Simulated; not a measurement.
# SmBr3Cs, r2SCAN +U with spin-orbit coupling: a self-consistent calculation at fixed positions

Program: an electronic-structure code (development build), plane waves with its own PAW datasets. The cell is a known structure type with other elements put in, at an estimated volume, with no exact symmetry. It was generated, and needn't be a real material.

## Input

Lengths are in Å, energies in eV and positions fractional. Keys for the starting density, mixing and convergence are left out.

```yaml
crystal:
  lattice:
    - [6.21812346, 0.0, 0.0]
    - [0.0, 6.21812346, 0.0]
    - [0.0, 0.0, 6.21812346]
  atoms:
    - { symbol: Sm, position: [0.011956785, 0.997821221, 0.98787697] }
    - { symbol: Br, position: [0.485207419, 0.987602435, 0.999206831] }
    - { symbol: Br, position: [0.995662242, 0.498004982, 0.980605567] }
    - { symbol: Br, position: [0.987309335, 0.000602292, 0.501914482] }
    - { symbol: Cs, position: [0.490077992, 0.477020532, 0.520028457] }
kpoints:
  mp_grid: { grid: [3, 3, 3], shift: [0.5, 0.5, 0.5] }
magnetization:
  noncollinear: true
  spin_orbit: true
scf:
  occupations: { method: fermi_dirac }
hamiltonian:
  pseudopotentials: { kind: paw_fr }
  xc: r2scan
  hubbard:
    projectors: all-electron-ortho-atomic
    sites: [{ species: Sm, l: f, u_eff: 4.64 }]
    double_counting: amf
basis:
  ecutwfc: 500
```

## Result

- Free energy: -22295.4065 eV per cell, -4459.0813 eV per atom (its zero depends on the PAW datasets)
- Energy extrapolated to zero smearing: -22295.4065 eV per cell
- Valence electrons: 46
- k-points at the start of the run: 14
- Spin: spinor wavefunctions, with every site's spin moment under 0.01 μB

Electrons near each atom are the smooth valence density's integral over a sphere (radii in Å: Sm 1.40, Br 1.40, Cs 1.40). The spheres may overlap, only waves up to 11 Å⁻¹ are summed, and the values aren't ionic charges.

| Atom | Electrons |
|---|---|
| Sm 1 | 13.72 |
| Br 2 | 6.11 |
| Br 3 | 6.10 |
| Br 4 | 6.10 |
| Cs 5 | 6.66 |

Eigenvalues of the Hubbard occupation matrices (spin and orbital together):

- Sm 1 4f: 0.00 0.00 0.00 0.00 0.00 0.00 0.00 0.00 0.99 0.99 0.99 0.99 0.99 0.99

Long-wave Fourier components of the smooth valence density, as its integral over the cell times exp(-iG·r), in electrons:

| h k l | d, Å | Re | Im |
|---|---|---|---|
| 0 0 1 | 6.218 | 12.5 | 2.67 |
| 0 1 0 | 6.218 | 12.6 | -0.41 |
| 1 0 0 | 6.218 | 12.6 | -1.34 |
| 0 1 1 | 4.397 | 11.8 | 0.97 |
| 0 1 -1 | 4.397 | 11.6 | 1.47 |
| 1 0 1 | 4.397 | 11.8 | -0.41 |
| 1 0 -1 | 4.397 | 11.6 | -2.12 |
| 1 1 0 | 4.397 | 11.8 | -0.32 |
| 1 -1 0 | 4.397 | 11.8 | -1.20 |
| 1 1 1 | 3.590 | -5.23 | -1.72 |
| 1 1 -1 | 3.590 | -5.16 | -3.41 |
| 1 -1 1 | 3.590 | -5.23 | -0.18 |
| 1 -1 -1 | 3.590 | -5.46 | -1.88 |
| 0 0 2 | 3.109 | 21.4 | 1.29 |

A later search on this cell and these settings reached a lower state, so the state above isn't the ground state. An open f shell has many self-consistent states, and a run often ends in a higher one.
